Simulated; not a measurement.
# Se4Os2, PBE: a self-consistent calculation at fixed positions

Program: an electronic-structure code (development build), plane waves with its own PAW datasets. The cell is a known structure type with other elements put in, at an estimated volume. It was generated, and needn't be a real material.

## Input

Lengths are in Å, energies in eV and positions fractional. Keys for the starting density, mixing and convergence are left out.

```yaml
crystal:
  lattice:
    - [6.087995, 0.0, 0.0]
    - [0.0, 6.087995, 0.0]
    - [0.0, 0.0, 4.30565]
  atoms:
    - { symbol: Se, position: [0.313, 0.313, 0.0] }
    - { symbol: Se, position: [0.187, 0.813, 0.5] }
    - { symbol: Se, position: [0.687, 0.687, 0.0] }
    - { symbol: Se, position: [0.813, 0.187, 0.5] }
    - { symbol: Os, position: [0.0, 0.0, 0.0] }
    - { symbol: Os, position: [0.5, 0.5, 0.5] }
kpoints:
  mp_grid: { grid: [3, 3, 4], shift: [0.0, 0.0, 0.5] }
magnetization:
  spin_polarized: false
scf:
  occupations: { method: fermi_dirac, width: 0.0183 }
  lower_state_search: "off"
hamiltonian:
  pseudopotentials: { kind: paw }
  xc: pbe
basis:
  ecutwfc: 420
```

## Result

- Free energy: -44642.6107 eV per cell, -7440.4351 eV per atom (its zero depends on the PAW datasets)
- Energy extrapolated to zero smearing: -44642.6072 eV per cell
- Valence electrons: 96
- k-points at the start of the run: 6
- Spin: not polarised

Electrons near each atom are the smooth valence density's integral over a sphere (radii in Å: Se 1.40, Os 1.40). The spheres may overlap, only waves up to 11 Å⁻¹ are summed, and the values aren't ionic charges.

| Atom | Electrons |
|---|---|
| Se 1 | 14.85 |
| Se 2 | 14.85 |
| Se 3 | 14.85 |
| Se 4 | 14.85 |
| Os 5 | 14.42 |
| Os 6 | 14.42 |

Long-wave Fourier components of the smooth valence density, as its integral over the cell times exp(-iG·r), in electrons:

| h k l | d, Å | Re | Im |
|---|---|---|---|
| 1 1 0 | 4.305 | 31.3 | 0.00 |
| 1 -1 0 | 4.305 | 31.3 | 0.00 |
| 0 1 1 | 3.515 | 2.46 | 0.00 |
| 0 1 -1 | 3.515 | 2.46 | 0.00 |
| 1 0 1 | 3.515 | 2.46 | 0.00 |
| 1 0 -1 | 3.515 | 2.46 | 0.00 |
| 1 1 1 | 3.044 | -37.1 | 0.00 |
| 1 1 -1 | 3.044 | -37.1 | 0.00 |
| 1 -1 1 | 3.044 | 37.1 | 0.00 |
| 1 -1 -1 | 3.044 | 37.1 | 0.00 |
| 0 2 0 | 3.044 | -12.3 | 0.00 |
| 2 0 0 | 3.044 | -12.3 | 0.00 |
| 1 2 0 | 2.723 | 26.6 | 0.00 |
| 1 -2 0 | 2.723 | -26.6 | 0.00 |

This state isn't known to be the ground state.
